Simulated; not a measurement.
# Ba2O6NH3, BLYP: a self-consistent calculation at fixed positions

Program: an electronic-structure code (development build), plane waves with its own PAW datasets. The cell is a slab in vacuum. It was generated, and needn't be a real material.

## Input

Lengths are in Å, energies in eV and positions fractional. Keys for the starting density, mixing and convergence are left out.

```yaml
crystal:
  lattice:
    - [6.894836, 0.0, 0.0]
    - [3.62987, 6.039079, 0.0]
    - [0.0, 0.0, 19.33377455]
  atoms:
    - { symbol: Ba, position: [0.345511, 0.330776, 0.45246387] }
    - { symbol: Ba, position: [0.683402, 0.666335, 0.44119978] }
    - { symbol: O, position: [0.189726, 0.991535, 0.45087942] }
    - { symbol: O, position: [0.000745, 0.81649, 0.45289747] }
    - { symbol: O, position: [0.827214, 0.194014, 0.43964514] }
    - { symbol: "N", position: [0.013125, 0.996629, 0.45484822] }
    - { symbol: O, position: [0.474677, 0.522042, 0.55012748] }
    - { symbol: O, position: [0.548881, 0.991999, 0.54877814] }
    - { symbol: O, position: [0.018059, 0.421975, 0.54710594] }
    - { symbol: H, position: [0.330017, 0.691106, 0.56035486] }
    - { symbol: H, position: [0.725543, 0.969445, 0.55215575] }
    - { symbol: H, position: [0.026892, 0.284493, 0.55730011] }
kpoints:
  mp_grid: { grid: [3, 3, 1], shift: [0.0, 0.0, 0.0] }
magnetization:
  spin_polarized: false
scf:
  occupations: { method: fermi_dirac }
  lower_state_search: "off"
hamiltonian:
  pseudopotentials: { kind: paw }
  xc: blyp
efield:
  axis: 3
  dipole_correction: true
basis:
  ecutwfc: 420
```

## Result

- Free energy: -15782.7206 eV per cell, -1315.2267 eV per atom (its zero depends on the PAW datasets)
- Energy extrapolated to zero smearing: -15782.6517 eV per cell
- Valence electrons: 64
- k-points at the start of the run: 5
- Spin: not polarised

Electrons near each atom are the smooth valence density's integral over a sphere (radii in Å: Ba 1.40, O 0.95, N 1.02, H 0.66). The spheres may overlap, only waves up to 11 Å⁻¹ are summed, and the values aren't ionic charges.

| Atom | Electrons |
|---|---|
| Ba 1 | 7.33 |
| Ba 2 | 7.30 |
| O 3 | 6.07 |
| O 4 | 5.84 |
| O 5 | 5.79 |
| N 6 | 6.41 |
| O 7 | 5.56 |
| O 8 | 5.54 |
| O 9 | 5.71 |
| H 10 | 0.77 |
| H 11 | 0.72 |
| H 12 | 1.08 |

Long-wave Fourier components of the smooth valence density, as its integral over the cell times exp(-iG·r), in electrons:

| h k l | d, Å | Re | Im |
|---|---|---|---|
| 0 0 1 | 19.334 | -59.8 | -6.68 |
| 0 0 2 | 9.667 | 48.2 | 11.6 |
| 0 0 3 | 6.445 | -32.0 | -13.9 |
| 1 1 0 | 6.065 | 1.96 | -0.94 |
| 0 1 0 | 6.039 | 2.08 | -1.45 |
| 1 0 0 | 5.910 | 2.32 | 0.22 |
| 1 1 1 | 5.787 | -2.27 | -2.97 |
| 1 1 -1 | 5.787 | -1.48 | 4.44 |
| 0 1 1 | 5.764 | -1.70 | -2.17 |
| 0 1 -1 | 5.764 | -2.52 | 4.91 |
| 1 0 1 | 5.651 | -1.59 | -3.93 |
| 1 0 -1 | 5.651 | -3.08 | 4.04 |
| 1 1 2 | 5.138 | 2.19 | 6.85 |
| 1 1 -2 | 5.138 | 0.98 | -7.24 |

This state isn't known to be the ground state.
